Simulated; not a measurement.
# TlBr, r2SCAN: a self-consistent calculation at fixed positions

Program: an electronic-structure code (development build), plane waves with its own PAW datasets. The cell is a slab in vacuum. It was generated, and needn't be a real material.

## Input

Lengths are in Å, energies in eV and positions fractional. Keys for the starting density, mixing and convergence are left out.

```yaml
crystal:
  lattice:
    - [5.718565, 0.0, 0.0]
    - [-0.016408, 4.026622, 0.0]
    - [0.0, 0.0, 12.04443]
  atoms:
    - { symbol: Tl, position: [0.775435, 0.960999, 0.125632] }
    - { symbol: Br, position: [0.265969, 0.528252, 0.122081] }
kpoints:
  mp_grid: { grid: [3, 5, 1], shift: [0.0, 0.5, 0.0] }
magnetization:
  spin_polarized: false
scf:
  occupations: { method: fermi_dirac }
  lower_state_search: "off"
hamiltonian:
  pseudopotentials: { kind: paw }
  xc: r2scan
basis:
  ecutwfc: 500
```

## Result

- Free energy: -14252.6507 eV per cell, -7126.3253 eV per atom (its zero depends on the PAW datasets)
- Energy extrapolated to zero smearing: -14252.6506 eV per cell
- Valence electrons: 20
- k-points at the start of the run: 8
- Spin: not polarised

Electrons near each atom are the smooth valence density's integral over a sphere (radii in Å: Tl 1.40, Br 1.40). The spheres may overlap, only waves up to 11 Å⁻¹ are summed, and the values aren't ionic charges.

| Atom | Electrons |
|---|---|
| Tl 1 | 11.08 |
| Br 2 | 6.03 |

Long-wave Fourier components of the smooth valence density, as its integral over the cell times exp(-iG·r), in electrons:

| h k l | d, Å | Re | Im |
|---|---|---|---|
| 0 0 1 | 12.044 | 13.5 | -13.4 |
| 0 0 2 | 6.022 | 0.12 | -16.5 |
| 1 0 0 | 5.718 | 1.07 | 4.49 |
| 1 0 1 | 5.166 | 3.99 | 2.32 |
| 1 0 -1 | 5.166 | -2.54 | 3.82 |
| 1 0 2 | 4.147 | 4.38 | -1.22 |
| 1 0 -2 | 4.147 | -4.44 | 0.74 |
| 0 1 0 | 4.027 | 4.21 | 2.90 |
| 0 0 3 | 4.015 | -9.27 | -9.45 |
| 0 1 1 | 3.819 | 4.85 | -1.06 |
| 0 1 -1 | 3.819 | 0.92 | 5.01 |
| 0 1 2 | 3.347 | 2.29 | -4.09 |
| 0 1 -2 | 3.347 | -2.66 | 4.10 |
| 1 -1 0 | 3.299 | 2.69 | 10.3 |

This state isn't known to be the ground state.
